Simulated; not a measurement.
# FeF6Rb2K, r2SCAN: a self-consistent calculation at fixed positions

Program: an electronic-structure code (development build), plane waves with its own PAW datasets. The cell is a slab in vacuum. It was generated, and needn't be a real material.

## Input

Lengths are in Å, energies in eV and positions fractional. Keys for the starting density, mixing and convergence are left out.

```yaml
crystal:
  lattice:
    - [6.507514, 0.0, 0.0]
    - [-3.152628, 5.521432, 0.0]
    - [0.0, 0.0, 16.274027]
  atoms:
    - { symbol: Fe, position: [0.329986, 0.711559, 0.284818] }
    - { symbol: F, position: [0.253388, 0.193046, 0.042203] }
    - { symbol: F, position: [0.458134, 0.007705, 0.225849] }
    - { symbol: F, position: [0.000811, 0.539234, 0.215328] }
    - { symbol: F, position: [0.834193, 0.750224, 0.028143] }
    - { symbol: F, position: [0.807466, 0.161189, 0.0456] }
    - { symbol: F, position: [0.444395, 0.560055, 0.213379] }
    - { symbol: Rb, position: [0.276201, 0.685447, 0.050501] }
    - { symbol: Rb, position: [0.988483, 0.03143, 0.201079] }
    - { symbol: K, position: [0.643697, 0.373037, 0.133858] }
kpoints:
  mp_grid: { grid: [3, 3, 1], shift: [0.0, 0.0, 0.0] }
magnetization:
  spin_polarized: false
scf:
  occupations: { method: fermi_dirac }
  lower_state_search: "off"
hamiltonian:
  pseudopotentials: { kind: paw }
  xc: r2scan
basis:
  ecutwfc: 500
```

## Result

- Free energy: -17442.6464 eV per cell, -1744.2646 eV per atom (its zero depends on the PAW datasets)
- Energy extrapolated to zero smearing: -17442.5096 eV per cell
- Valence electrons: 85
- k-points at the start of the run: 5
- Spin: not polarised

Electrons near each atom are the smooth valence density's integral over a sphere (radii in Å: Fe 1.40, F 0.96, Rb 1.40, K 1.40). The spheres may overlap, only waves up to 11 Å⁻¹ are summed, and the values aren't ionic charges.

| Atom | Electrons |
|---|---|
| Fe 1 | 15.41 |
| F 2 | 6.56 |
| F 3 | 6.69 |
| F 4 | 6.66 |
| F 5 | 6.53 |
| F 6 | 6.56 |
| F 7 | 6.70 |
| Rb 8 | 7.43 |
| Rb 9 | 7.43 |
| K 10 | 7.90 |

Long-wave Fourier components of the smooth valence density, as its integral over the cell times exp(-iG·r), in electrons:

| h k l | d, Å | Re | Im |
|---|---|---|---|
| 0 0 1 | 16.274 | 38.1 | -58.2 |
| 0 0 2 | 8.137 | -15.1 | -28.6 |
| 1 0 0 | 5.651 | -5.96 | -11.4 |
| 1 -1 0 | 5.561 | -10.3 | 7.94 |
| 0 1 0 | 5.521 | -4.57 | 11.6 |
| 0 0 3 | 5.425 | 4.68 | 8.80 |
| 1 0 1 | 5.338 | -8.21 | 13.2 |
| 1 0 -1 | 5.338 | 16.2 | -3.81 |
| 1 -1 1 | 5.263 | 12.5 | 9.56 |
| 1 -1 -1 | 5.263 | -2.79 | -15.6 |
| 0 1 1 | 5.229 | 12.3 | 0.79 |
| 0 1 -1 | 5.229 | -10.7 | -10.8 |
| 1 0 2 | 4.642 | 18.1 | 11.2 |
| 1 0 -2 | 4.642 | 3.66 | 15.2 |

This state isn't known to be the ground state.
